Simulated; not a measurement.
# Se4Co2Ti, revPBE with spin-orbit coupling: a self-consistent calculation at fixed positions

Program: an electronic-structure code (development build), plane waves with its own PAW datasets. The cell is a known structure type with other elements put in, at an estimated volume. It was generated, and needn't be a real material.

## Input

Lengths are in Å, energies in eV and positions fractional. Keys for the starting density, mixing and convergence are left out.

```yaml
crystal:
  lattice:
    - [0.0, 5.511798, 0.0]
    - [5.511798, 0.0, 0.0]
    - [2.755899, 2.755899, -5.121455]
  atoms:
    - { symbol: Se, position: [0.405, 0.405, 0.73] }
    - { symbol: Se, position: [0.595, 0.135, 0.27] }
    - { symbol: Se, position: [0.865, 0.865, 0.73] }
    - { symbol: Se, position: [0.135, 0.595, 0.27] }
    - { symbol: Co, position: [0.75, 0.25, 0.5], spin: 3, spin_axis: [0.0, 1.0, 0.0] }
    - { symbol: Co, position: [0.5, 0.5, 0.0], spin: 3, spin_axis: [0.0, 1.0, 0.0] }
    - { symbol: Ti, position: [0.0, 0.0, 0.0], spin: 1, spin_axis: [0.0, 1.0, 0.0] }
kpoints:
  mp_grid: { grid: [4, 4, 4], shift: [0.0, 0.0, 0.5] }
magnetization:
  noncollinear: true
  spin_orbit: true
scf:
  occupations: { method: fermi_dirac, width: 0.0235 }
hamiltonian:
  pseudopotentials: { kind: paw_fr }
  xc: revpbe
basis:
  ecutwfc: 420
```

## Result

- Free energy: -34659.0836 eV per cell, -4951.2977 eV per atom (its zero depends on the PAW datasets)
- Energy extrapolated to zero smearing: -34659.0793 eV per cell
- Valence electrons: 110
- k-points at the start of the run: 40
- Spin: spinor wavefunctions
- Total spin moment of the cell: about (0.1, -0.1, 0.0) μB

Electrons near each atom are the smooth valence density's integral over a sphere (radii in Å: Se 1.40, Co 1.39, Ti 1.40). The spheres may overlap, only waves up to 11 Å⁻¹ are summed, and the values aren't ionic charges. The spin moments are the program's own, under a smooth weight round each atom that overlaps its neighbours', so an atom can show some of a neighbour's spin and they needn't add up to the total.

| Atom | Electrons | Spin moment (x, y, z), μB |
|---|---|---|
| Se 1 | 15.21 | 0.01, 0.00, 0.00 |
| Se 2 | 15.21 | 0.01, 0.00, 0.00 |
| Se 3 | 15.21 | 0.01, 0.00, 0.00 |
| Se 4 | 15.21 | 0.01, 0.00, 0.00 |
| Co 5 | 16.91 | 1.35, 0.45, 0.00 |
| Co 6 | 16.94 | -1.28, -0.49, 0.00 |
| Ti 7 | 10.78 | -0.01, -0.02, 0.00 |

Long-wave Fourier components of the smooth valence density, as its integral over the cell times exp(-iG·r), in electrons:

| h k l | d, Å | Re | Im |
|---|---|---|---|
| 0 0 1 | 5.122 | 2.83 | 0.00 |
| 0 1 0 | 4.854 | -9.91 | -14.9 |
| 0 1 1 | 4.854 | -9.91 | 14.9 |
| 1 0 0 | 4.854 | -9.91 | 14.9 |
| 1 0 1 | 4.854 | -9.91 | -14.9 |
| 1 1 1 | 3.897 | 9.26 | 0.00 |
| 1 -1 0 | 3.897 | 9.26 | 0.00 |
| 1 1 0 | 3.102 | 32.8 | 43.5 |
| 1 1 2 | 3.102 | 32.8 | -43.5 |
| 1 -1 1 | 3.102 | 32.8 | 43.5 |
| 1 -1 -1 | 3.102 | 32.8 | -43.5 |
| 0 1 2 | 2.902 | -0.85 | -12.3 |
| 0 1 -1 | 2.902 | -0.85 | 12.3 |
| 1 0 2 | 2.902 | -0.85 | 12.3 |

This state isn't known to be the ground state.
